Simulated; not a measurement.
# O12La4Mo2, PBE +U: a self-consistent calculation at fixed positions

Program: an electronic-structure code (development build), plane waves with its own PAW datasets. The cell is strained, with displaced atoms. It was generated, and needn't be a real material.

## Input

Lengths are in Å, energies in eV and positions fractional. Keys for the starting density, mixing and convergence are left out.

```yaml
crystal:
  lattice:
    - [-0.047447, 8.340841, -0.073066]
    - [4.113363, -0.023723, -0.029443]
    - [2.102389, 2.144779, -8.15045]
  atoms:
    - { symbol: O, position: [0.15129, 0.309196, 0.878002], spin: 0.0 }
    - { symbol: O, position: [0.654493, 0.311392, 0.883987], spin: 0.0 }
    - { symbol: O, position: [0.3452, 0.183171, 0.12104], spin: 0.0 }
    - { symbol: O, position: [0.845896, 0.190216, 0.121191], spin: 0.0 }
    - { symbol: O, position: [0.405473, 0.815386, 0.875973], spin: 0.0 }
    - { symbol: O, position: [0.902821, 0.816193, 0.880098], spin: 0.0 }
    - { symbol: O, position: [0.096217, 0.691527, 0.118532], spin: 0.0 }
    - { symbol: O, position: [0.594115, 0.691573, 0.120854], spin: 0.0 }
    - { symbol: O, position: [0.376152, 0.256319, 0.500083], spin: 0.0 }
    - { symbol: O, position: [0.87488, 0.257251, 0.497654], spin: 0.0 }
    - { symbol: O, position: [0.127677, 0.752973, 0.501783], spin: 0.0 }
    - { symbol: O, position: [0.626956, 0.754847, 0.501181], spin: 0.0 }
    - { symbol: La, position: [0.089771, 0.17933, 0.650082], spin: 0.0 }
    - { symbol: La, position: [0.585391, 0.166287, 0.647861], spin: 0.0 }
    - { symbol: La, position: [0.414808, 0.833332, 0.34468], spin: 0.0 }
    - { symbol: La, position: [0.912002, 0.828492, 0.345759], spin: 0.0 }
    - { symbol: Mo, position: [0.252926, 0.499917, 0.999544], spin: 2.0 }
    - { symbol: Mo, position: [0.750977, 0.49994, 0.00335], spin: 2.0 }
kpoints:
  mp_grid: { grid: [3, 5, 3], shift: [0.0, 0.0, 0.0] }
magnetization:
  spin_polarized: true
scf:
  occupations: { method: fermi_dirac, width: 0.0237 }
hamiltonian:
  pseudopotentials: { kind: paw }
  xc: pbe
  hubbard:
    projectors: all-electron-ortho-atomic
    sites: [{ species: Mo, l: d, u_eff: 2.92 }]
basis:
  ecutwfc: 420
```

## Result

- Free energy: -41735.5233 eV per cell, -2318.6402 eV per atom (its zero depends on the PAW datasets)
- Energy extrapolated to zero smearing: -41735.5233 eV per cell
- Valence electrons: 144
- k-points at the start of the run: 23
- Spin: collinear, with every site's spin moment under 0.01 μB

Electrons near each atom are the smooth valence density's integral over a sphere (radii in Å: O 0.95, La 1.40, Mo 1.40). The spheres may overlap, only waves up to 11 Å⁻¹ are summed, and the values aren't ionic charges.

| Atom | Electrons |
|---|---|
| O 1 | 5.72 |
| O 2 | 5.74 |
| O 3 | 5.77 |
| O 4 | 5.79 |
| O 5 | 5.80 |
| O 6 | 5.80 |
| O 7 | 5.76 |
| O 8 | 5.78 |
| O 9 | 5.70 |
| O 10 | 5.69 |
| O 11 | 5.69 |
| O 12 | 5.70 |
| La 13 | 8.33 |
| La 14 | 8.34 |
| La 15 | 8.32 |
| La 16 | 8.32 |
| Mo 17 | 14.33 |
| Mo 18 | 14.55 |

Long-wave Fourier components of the smooth valence density, as its integral over the cell times exp(-iG·r), in electrons:

| h k l | d, Å | Re | Im |
|---|---|---|---|
| 0 0 1 | 8.116 | 13.9 | -0.57 |
| 1 0 0 | 8.043 | -0.39 | 0.03 |
| 1 0 1 | 6.663 | 0.85 | 0.27 |
| 1 0 -1 | 5.080 | -0.55 | 0.07 |
| 1 0 2 | 4.084 | -0.14 | 0.80 |
| 0 0 2 | 4.058 | 35.0 | -0.69 |
| 2 0 1 | 4.056 | -7.33 | 0.66 |
| 2 0 0 | 4.021 | -7.93 | 0.33 |
| 0 1 1 | 4.001 | -7.92 | 0.18 |
| 0 1 0 | 3.973 | -7.04 | -0.17 |
| 1 -1 0 | 3.680 | -0.36 | 0.26 |
| 1 1 1 | 3.657 | 0.43 | -0.73 |
| 1 -1 -1 | 3.511 | 0.81 | -0.35 |
| 1 1 0 | 3.455 | -0.70 | -0.37 |

This state isn't known to be the ground state.
